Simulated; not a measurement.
# Th2, a composed functional: a self-consistent calculation at fixed positions

Program: an electronic-structure code (development build), plane waves with its own PAW datasets. The cell is a known structure type with other elements put in, at an estimated volume. It was generated, and needn't be a real material.

## Input

Lengths are in Å, energies in eV and positions fractional. Keys for the starting density, mixing and convergence are left out.

```yaml
crystal:
  lattice:
    - [3.77331, 0.0, 0.0]
    - [-1.886655, 3.267788, 0.0]
    - [0.0, 0.0, 5.967389]
  atoms:
    - { symbol: Th, position: [0.33333, 0.66667, 0.25] }
    - { symbol: Th, position: [0.66666, 0.33333, 0.75] }
kpoints:
  mp_grid: { grid: [6, 6, 3], shift: [0.0, 0.0, 0.5] }
magnetization:
  spin_polarized: false
scf:
  occupations: { method: fermi_dirac, width: 0.1016 }
  lower_state_search: "off"
hamiltonian:
  pseudopotentials: { kind: paw }
  xc: { exchange: r2scan, correlation: pbe }
basis:
  ecutwfc: 500
```

## Result

- Free energy: -26484.4235 eV per cell, -13242.2117 eV per atom (its zero depends on the PAW datasets)
- Energy extrapolated to zero smearing: -26484.3907 eV per cell
- Valence electrons: 24
- k-points at the start of the run: 14
- Spin: not polarised

Electrons near each atom are the smooth valence density's integral over a sphere (radii in Å: Th 1.40). The spheres may overlap, only waves up to 11 Å⁻¹ are summed, and the values aren't ionic charges.

| Atom | Electrons |
|---|---|
| Th 1 | 8.49 |
| Th 2 | 8.49 |

Long-wave Fourier components of the smooth valence density, as its integral over the cell times exp(-iG·r), in electrons:

| h k l | d, Å | Re | Im |
|---|---|---|---|
| 1 0 0 | 3.268 | -4.39 | 0.00 |
| 1 -1 0 | 3.268 | -4.39 | 0.00 |
| 0 1 0 | 3.268 | -4.39 | 0.00 |
| 0 0 2 | 2.984 | -7.24 | 0.00 |
| 1 0 1 | 2.866 | -5.74 | 0.00 |
| 1 0 -1 | 2.866 | 5.74 | 0.00 |
| 1 -1 1 | 2.866 | 5.74 | 0.00 |
| 1 -1 -1 | 2.866 | -5.74 | 0.00 |
| 0 1 1 | 2.866 | 5.74 | 0.00 |
| 0 1 -1 | 2.866 | -5.74 | 0.00 |
| 1 0 2 | 2.203 | 1.70 | 0.00 |
| 1 0 -2 | 2.203 | 1.70 | 0.00 |
| 1 -1 2 | 2.203 | 1.70 | 0.00 |
| 1 -1 -2 | 2.203 | 1.70 | 0.00 |

This state isn't known to be the ground state.
